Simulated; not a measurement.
# Ru4Pb2Ga6, PBE: a self-consistent calculation at fixed positions

Program: an electronic-structure code (development build), plane waves with its own PAW datasets. The cell is a known structure type with other elements put in, then strained and with its atoms displaced. It was generated, and needn't be a real material.

## Input

Lengths are in Å, energies in eV and positions fractional. Keys for the starting density, mixing and convergence are left out.

```yaml
crystal:
  lattice:
    - [5.198278, 3.848816, 0.150688]
    - [5.174959, -3.818114, -0.077835]
    - [-0.037348, -0.15424, -5.092033]
  atoms:
    - { symbol: Ru, position: [0.171447, 0.210507, 0.994528] }
    - { symbol: Ru, position: [0.780663, 0.782553, 0.496637] }
    - { symbol: Ru, position: [0.801478, 0.805691, 0.004119] }
    - { symbol: Ru, position: [0.219751, 0.204032, 0.484315] }
    - { symbol: Pb, position: [0.333596, 0.657447, 0.740004] }
    - { symbol: Pb, position: [0.663955, 0.310627, 0.244508] }
    - { symbol: Ga, position: [0.554334, 0.071089, 0.751327] }
    - { symbol: Ga, position: [0.420746, 0.930206, 0.234207] }
    - { symbol: Ga, position: [0.087792, 0.541019, 0.230524] }
    - { symbol: Ga, position: [0.917959, 0.431319, 0.744253] }
    - { symbol: Ga, position: [0.914384, 0.053913, 0.729249] }
    - { symbol: Ga, position: [0.06853, 0.916811, 0.244245] }
kpoints:
  mp_grid: { grid: [3, 3, 4], shift: [0.0, 0.0, 0.0] }
magnetization:
  spin_polarized: false
scf:
  occupations: { method: fermi_dirac }
  lower_state_search: "off"
hamiltonian:
  pseudopotentials: { kind: paw }
  xc: pbe
basis:
  ecutwfc: 420
```

## Result

- Free energy: -70021.4025 eV per cell, -5835.1169 eV per atom (its zero depends on the PAW datasets)
- Energy extrapolated to zero smearing: -70021.2732 eV per cell
- Valence electrons: 170
- k-points at the start of the run: 19
- Spin: not polarised

Electrons near each atom are the smooth valence density's integral over a sphere (radii in Å: Ru 1.40, Pb 1.40, Ga 1.40). The spheres may overlap, only waves up to 11 Å⁻¹ are summed, and the values aren't ionic charges.

| Atom | Electrons |
|---|---|
| Ru 1 | 15.76 |
| Ru 2 | 15.48 |
| Ru 3 | 15.66 |
| Ru 4 | 15.56 |
| Pb 5 | 11.96 |
| Pb 6 | 11.98 |
| Ga 7 | 12.69 |
| Ga 8 | 12.69 |
| Ga 9 | 12.64 |
| Ga 10 | 12.71 |
| Ga 11 | 12.65 |
| Ga 12 | 12.67 |

Long-wave Fourier components of the smooth valence density, as its integral over the cell times exp(-iG·r), in electrons:

| h k l | d, Å | Re | Im |
|---|---|---|---|
| 1 0 0 | 6.176 | 24.1 | -0.08 |
| 0 1 0 | 6.144 | 24.7 | -1.29 |
| 1 1 0 | 5.186 | -29.6 | 1.86 |
| 0 0 1 | 5.085 | 0.88 | -1.45 |
| 1 0 -1 | 4.040 | 16.5 | 0.49 |
| 0 1 1 | 3.996 | 8.06 | -0.74 |
| 0 1 -1 | 3.843 | -6.91 | 0.82 |
| 1 -1 0 | 3.828 | 8.67 | 2.98 |
| 1 0 1 | 3.821 | -8.43 | -1.65 |
| 1 1 -1 | 3.657 | 0.76 | -0.38 |
| 1 1 1 | 3.606 | 0.88 | 1.28 |
| 2 1 0 | 3.157 | -20.7 | 0.26 |
| 1 -1 -1 | 3.151 | 21.8 | 1.91 |
| 1 2 0 | 3.145 | -18.0 | 2.67 |

This state isn't known to be the ground state.
